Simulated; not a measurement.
# F6PdLi2, PBE: a self-consistent calculation at fixed positions

Program: an electronic-structure code (development build), plane waves with its own PAW datasets. The cell is a known structure type with other elements put in, at an estimated volume. It was generated, and needn't be a real material.

## Input

Lengths are in Å, energies in eV and positions fractional. Keys for the starting density, mixing and convergence are left out.

```yaml
crystal:
  lattice:
    - [5.009973, 0.0, 0.0]
    - [-2.504986, 4.338766, 0.0]
    - [0.0, 0.0, 4.089827]
  atoms:
    - { symbol: F, position: [0.15, 0.85, 0.24] }
    - { symbol: F, position: [0.15, 0.3, 0.24] }
    - { symbol: F, position: [0.7, 0.85, 0.24] }
    - { symbol: F, position: [0.85, 0.15, 0.76] }
    - { symbol: F, position: [0.3, 0.15, 0.76] }
    - { symbol: F, position: [0.85, 0.7, 0.76] }
    - { symbol: Pd, position: [0.0, 0.0, 0.0] }
    - { symbol: Li, position: [0.6667, 0.3333, 0.7] }
    - { symbol: Li, position: [0.3333, 0.6667, 0.3] }
kpoints:
  mp_grid: { grid: [4, 4, 5], shift: [0.0, 0.0, 0.5] }
magnetization:
  spin_polarized: false
scf:
  occupations: { method: fermi_dirac, width: 0.0204 }
  lower_state_search: "off"
hamiltonian:
  pseudopotentials: { kind: paw }
  xc: pbe
basis:
  ecutwfc: 420
```

## Result

- Free energy: -12222.2727 eV per cell, -1358.0303 eV per atom (its zero depends on the PAW datasets)
- Energy extrapolated to zero smearing: -12222.2727 eV per cell
- Valence electrons: 66
- k-points at the start of the run: 27
- Spin: not polarised

Electrons near each atom are the smooth valence density's integral over a sphere (radii in Å: F 0.96, Pd 1.40, Li 1.40). The spheres may overlap, only waves up to 11 Å⁻¹ are summed, and the values aren't ionic charges.

| Atom | Electrons |
|---|---|
| F 1 | 7.06 |
| F 2 | 7.06 |
| F 3 | 7.06 |
| F 4 | 7.06 |
| F 5 | 7.06 |
| F 6 | 7.06 |
| Pd 7 | 23.55 |
| Li 8 | 6.46 |
| Li 9 | 6.46 |

Long-wave Fourier components of the smooth valence density, as its integral over the cell times exp(-iG·r), in electrons:

| h k l | d, Å | Re | Im |
|---|---|---|---|
| 0 1 0 | 4.339 | 22.7 | 0.00 |
| 1 0 0 | 4.339 | 22.7 | 0.00 |
| 1 -1 0 | 4.339 | 22.7 | 0.00 |
| 0 0 1 | 4.090 | 14.7 | 0.00 |
| 0 1 1 | 2.976 | 22.9 | 0.00 |
| 0 1 -1 | 2.976 | 1.90 | 0.00 |
| 1 0 1 | 2.976 | 1.90 | 0.00 |
| 1 0 -1 | 2.976 | 22.9 | 0.00 |
| 1 -1 1 | 2.976 | 22.9 | 0.00 |
| 1 -1 -1 | 2.976 | 1.90 | 0.00 |
| 1 1 0 | 2.505 | 4.07 | 0.00 |
| 1 -2 0 | 2.505 | 4.07 | 0.00 |
| 2 -1 0 | 2.505 | 4.07 | 0.00 |
| 0 2 0 | 2.169 | -5.80 | 0.00 |

This state isn't known to be the ground state.
